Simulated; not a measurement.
# S4Ag4Tl4, a composed functional: a self-consistent calculation at fixed positions

Program: an electronic-structure code (development build), plane waves with its own PAW datasets. The cell is a known structure type with other elements put in, at an estimated volume. It was generated, and needn't be a real material.

## Input

Lengths are in Å, energies in eV and positions fractional. Keys for the starting density, mixing and convergence are left out.

```yaml
crystal:
  lattice:
    - [7.346324, 0.0, 0.0]
    - [0.0, 4.557304, 0.0]
    - [0.0, 0.0, 8.539724]
  atoms:
    - { symbol: S, position: [0.3179, 0.25, 0.1048] }
    - { symbol: S, position: [0.1821, 0.75, 0.6048] }
    - { symbol: S, position: [0.8179, 0.25, 0.3952] }
    - { symbol: S, position: [0.6821, 0.75, 0.8952] }
    - { symbol: Ag, position: [0.6706, 0.25, 0.0822] }
    - { symbol: Ag, position: [0.8294, 0.75, 0.5822] }
    - { symbol: Ag, position: [0.1706, 0.25, 0.4178] }
    - { symbol: Ag, position: [0.3294, 0.75, 0.9178] }
    - { symbol: Tl, position: [0.5005, 0.25, 0.6772] }
    - { symbol: Tl, position: [0.9995, 0.75, 0.1772] }
    - { symbol: Tl, position: [0.0005, 0.25, 0.8228] }
    - { symbol: Tl, position: [0.4995, 0.75, 0.3228] }
kpoints:
  mp_grid: { grid: [3, 4, 2], shift: [0.0, 0.5, 0.5] }
magnetization:
  spin_polarized: false
scf:
  occupations: { method: fermi_dirac }
  lower_state_search: "off"
hamiltonian:
  pseudopotentials: { kind: paw }
  xc: { exchange: { b88: 0.61, slater: 0.39 }, correlation: pbesol }
basis:
  ecutwfc: 420
```

## Result

- Free energy: -79036.6186 eV per cell, -6586.3849 eV per atom (its zero depends on the PAW datasets)
- Energy extrapolated to zero smearing: -79036.6074 eV per cell
- Valence electrons: 152
- k-points at the start of the run: 4
- Spin: not polarised

Electrons near each atom are the smooth valence density's integral over a sphere (radii in Å: S 1.32, Ag 1.40, Tl 1.40). The spheres may overlap, only waves up to 11 Å⁻¹ are summed, and the values aren't ionic charges.

| Atom | Electrons |
|---|---|
| S 1 | 5.13 |
| S 2 | 5.13 |
| S 3 | 5.13 |
| S 4 | 5.13 |
| Ag 5 | 17.92 |
| Ag 6 | 17.92 |
| Ag 7 | 17.92 |
| Ag 8 | 17.92 |
| Tl 9 | 11.16 |
| Tl 10 | 11.16 |
| Tl 11 | 11.16 |
| Tl 12 | 11.16 |

Long-wave Fourier components of the smooth valence density, as its integral over the cell times exp(-iG·r), in electrons:

| h k l | d, Å | Re | Im |
|---|---|---|---|
| 1 0 1 | 5.569 | -15.4 | 0.00 |
| 1 0 -1 | 5.569 | -15.4 | 0.00 |
| 0 0 2 | 4.270 | 12.9 | 0.00 |
| 0 1 1 | 4.021 | -7.10 | 0.00 |
| 0 1 -1 | 4.021 | 7.10 | 0.00 |
| 1 0 2 | 3.692 | 30.9 | 0.00 |
| 1 0 -2 | 3.692 | -30.9 | 0.00 |
| 2 0 0 | 3.673 | -6.98 | 0.00 |
| 1 1 1 | 3.527 | 33.1 | 0.00 |
| 1 1 -1 | 3.527 | 33.1 | 0.00 |
| 1 -1 1 | 3.527 | -33.1 | 0.00 |
| 1 -1 -1 | 3.527 | -33.1 | 0.00 |
| 2 0 1 | 3.374 | -16.7 | 0.00 |
| 2 0 -1 | 3.374 | 16.7 | 0.00 |

This state isn't known to be the ground state.
